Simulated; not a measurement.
# O10La3Re2, PBE: a self-consistent calculation at fixed positions

Program: an electronic-structure code (development build), plane waves with its own PAW datasets. The cell is strained, with displaced atoms. It was generated, and needn't be a real material.

## Input

Lengths are in Å, energies in eV and positions fractional. Keys for the starting density, mixing and convergence are left out.

```yaml
crystal:
  lattice:
    - [3.984159, 3.921618, 0.08205]
    - [3.993241, -3.930741, -0.079054]
    - [3.083478, -0.135122, -6.711474]
  atoms:
    - { symbol: O, position: [0.679537, 0.668108, 0.525285] }
    - { symbol: O, position: [0.324131, 0.314558, 0.470434] }
    - { symbol: O, position: [0.899866, 0.905177, 0.720903] }
    - { symbol: O, position: [0.099051, 0.098956, 0.282266] }
    - { symbol: La, position: [0.256508, 0.743149, 0.499852] }
    - { symbol: La, position: [0.746151, 0.259935, 0.501361] }
    - { symbol: O, position: [0.399514, 0.869519, 0.787762] }
    - { symbol: O, position: [0.134951, 0.598907, 0.212902] }
    - { symbol: O, position: [0.597653, 0.130379, 0.20981] }
    - { symbol: O, position: [0.871018, 0.397984, 0.786937] }
    - { symbol: La, position: [0.999392, 0.004357, 0.004312] }
    - { symbol: Re, position: [0.639811, 0.631952, 0.827284] }
    - { symbol: Re, position: [0.367003, 0.366476, 0.175509] }
    - { symbol: O, position: [0.648002, 0.646098, 0.087909] }
    - { symbol: O, position: [0.354257, 0.357015, 0.902441] }
kpoints:
  mp_grid: { grid: [4, 4, 3], shift: [0.5, 0.5, 0.0] }
magnetization:
  spin_polarized: false
scf:
  occupations: { method: fermi_dirac }
  lower_state_search: "off"
hamiltonian:
  pseudopotentials: { kind: paw }
  xc: pbe
basis:
  ecutwfc: 420
```

## Result

- Free energy: -46174.9874 eV per cell, -3078.3325 eV per atom (its zero depends on the PAW datasets)
- Energy extrapolated to zero smearing: -46174.9204 eV per cell
- Valence electrons: 123
- k-points at the start of the run: 24
- Spin: not polarised

Electrons near each atom are the smooth valence density's integral over a sphere (radii in Å: O 0.95, La 1.40, Re 1.40). The spheres may overlap, only waves up to 11 Å⁻¹ are summed, and the values aren't ionic charges.

| Atom | Electrons |
|---|---|
| O 1 | 5.67 |
| O 2 | 5.68 |
| O 3 | 5.75 |
| O 4 | 5.76 |
| La 5 | 8.13 |
| La 6 | 8.18 |
| O 7 | 5.69 |
| O 8 | 5.74 |
| O 9 | 5.73 |
| O 10 | 5.73 |
| La 11 | 8.10 |
| Re 12 | 14.55 |
| Re 13 | 14.63 |
| O 14 | 5.71 |
| O 15 | 5.67 |

Long-wave Fourier components of the smooth valence density, as the integral over the cell of the density times exp(-iG·r), in electrons:

| h k l | d, Å | Re | Im |
|---|---|---|---|
| 0 0 1 | 6.708 | 4.60 | -0.06 |
| 1 0 0 | 5.364 | -12.6 | 0.27 |
| 0 1 0 | 5.287 | -13.2 | -0.69 |
| 0 1 1 | 5.043 | -21.7 | 0.06 |
| 1 0 1 | 4.919 | -22.5 | 0.67 |
| 1 1 1 | 3.953 | 19.9 | 0.16 |
| 1 -1 0 | 3.924 | 25.2 | -0.66 |
| 1 0 -1 | 3.711 | 14.7 | 0.14 |
| 1 1 0 | 3.625 | 5.97 | -0.52 |
| 0 1 -1 | 3.611 | 13.9 | 0.55 |
| 1 -1 -1 | 3.448 | 15.0 | 0.84 |
| 0 1 2 | 3.385 | -1.19 | -0.09 |
| 0 0 2 | 3.354 | -8.79 | 0.38 |
| 1 -1 1 | 3.329 | 14.5 | 0.37 |

This state isn't known to be the ground state.
